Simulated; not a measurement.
# WSr2O6Co, a composed functional: a self-consistent calculation at fixed positions

Program: an electronic-structure code (development build), plane waves with its own PAW datasets. The cell is strained, with displaced atoms. It was generated, and needn't be a real material.

## Input

Lengths are in Å, energies in eV and positions fractional. Keys for the starting density, mixing and convergence are left out.

```yaml
crystal:
  lattice:
    - [0.059515, 4.139801, 3.984763]
    - [4.085327, 0.03136, 4.012919]
    - [4.068264, 4.150894, 0.048422]
  atoms:
    - { symbol: W, position: [0.002045, 0.994083, 0.998226] }
    - { symbol: Sr, position: [0.272887, 0.221217, 0.23907] }
    - { symbol: Sr, position: [0.731669, 0.738901, 0.763479] }
    - { symbol: O, position: [0.75116, 0.270032, 0.247166] }
    - { symbol: O, position: [0.236148, 0.739485, 0.247458] }
    - { symbol: O, position: [0.255563, 0.714944, 0.777556] }
    - { symbol: O, position: [0.762787, 0.262991, 0.700731] }
    - { symbol: O, position: [0.268177, 0.235255, 0.749186] }
    - { symbol: O, position: [0.779651, 0.716785, 0.242751] }
    - { symbol: Co, position: [0.470997, 0.533712, 0.490332] }
kpoints:
  mp_grid: { grid: [4, 4, 4], shift: [0.5, 0.5, 0.0] }
magnetization:
  spin_polarized: false
scf:
  occupations: { method: fermi_dirac }
  lower_state_search: "off"
hamiltonian:
  pseudopotentials: { kind: paw }
  xc:
    exchange: { pbe: { weight: 1.0, kappa: 1.001, mu: 0.1147 } }
    correlation: lyp
basis:
  ecutwfc: 420
```

## Result

- Free energy: -25626.2969 eV per cell, -2562.6297 eV per atom (its zero depends on the PAW datasets)
- Energy extrapolated to zero smearing: -25626.2159 eV per cell
- Valence electrons: 87
- k-points at the start of the run: 32
- Spin: not polarised

Electrons near each atom are the smooth valence density's integral over a sphere (radii in Å: W 1.40, Sr 1.40, O 0.95, Co 1.39). The spheres may overlap, only waves up to 11 Å⁻¹ are summed, and the values aren't ionic charges.

| Atom | Electrons |
|---|---|
| W 1 | 12.60 |
| Sr 2 | 7.99 |
| Sr 3 | 7.98 |
| O 4 | 5.59 |
| O 5 | 5.67 |
| O 6 | 5.67 |
| O 7 | 5.56 |
| O 8 | 5.64 |
| O 9 | 5.65 |
| Co 10 | 17.09 |

Long-wave Fourier components of the smooth valence density, as its integral over the cell times exp(-iG·r), in electrons:

| h k l | d, Å | Re | Im |
|---|---|---|---|
| 1 1 1 | 4.729 | -5.55 | -0.05 |
| 0 1 0 | 4.682 | -6.70 | 3.32 |
| 0 0 1 | 4.653 | -3.75 | -1.09 |
| 1 0 0 | 4.637 | -4.88 | -2.76 |
| 1 0 1 | 4.130 | 21.0 | -0.38 |
| 0 1 1 | 4.046 | 21.0 | 0.61 |
| 1 1 0 | 3.974 | 21.1 | -1.34 |
| 1 1 2 | 2.905 | 19.6 | 1.11 |
| 1 -1 0 | 2.875 | 17.5 | 1.10 |
| 2 1 1 | 2.870 | 18.8 | 2.58 |
| 1 2 1 | 2.863 | 18.7 | 0.07 |
| 0 1 -1 | 2.857 | 18.4 | -0.55 |
| 1 0 -1 | 2.809 | 18.2 | 0.96 |
| 2 1 2 | 2.492 | -5.03 | -2.81 |

This state isn't known to be the ground state.
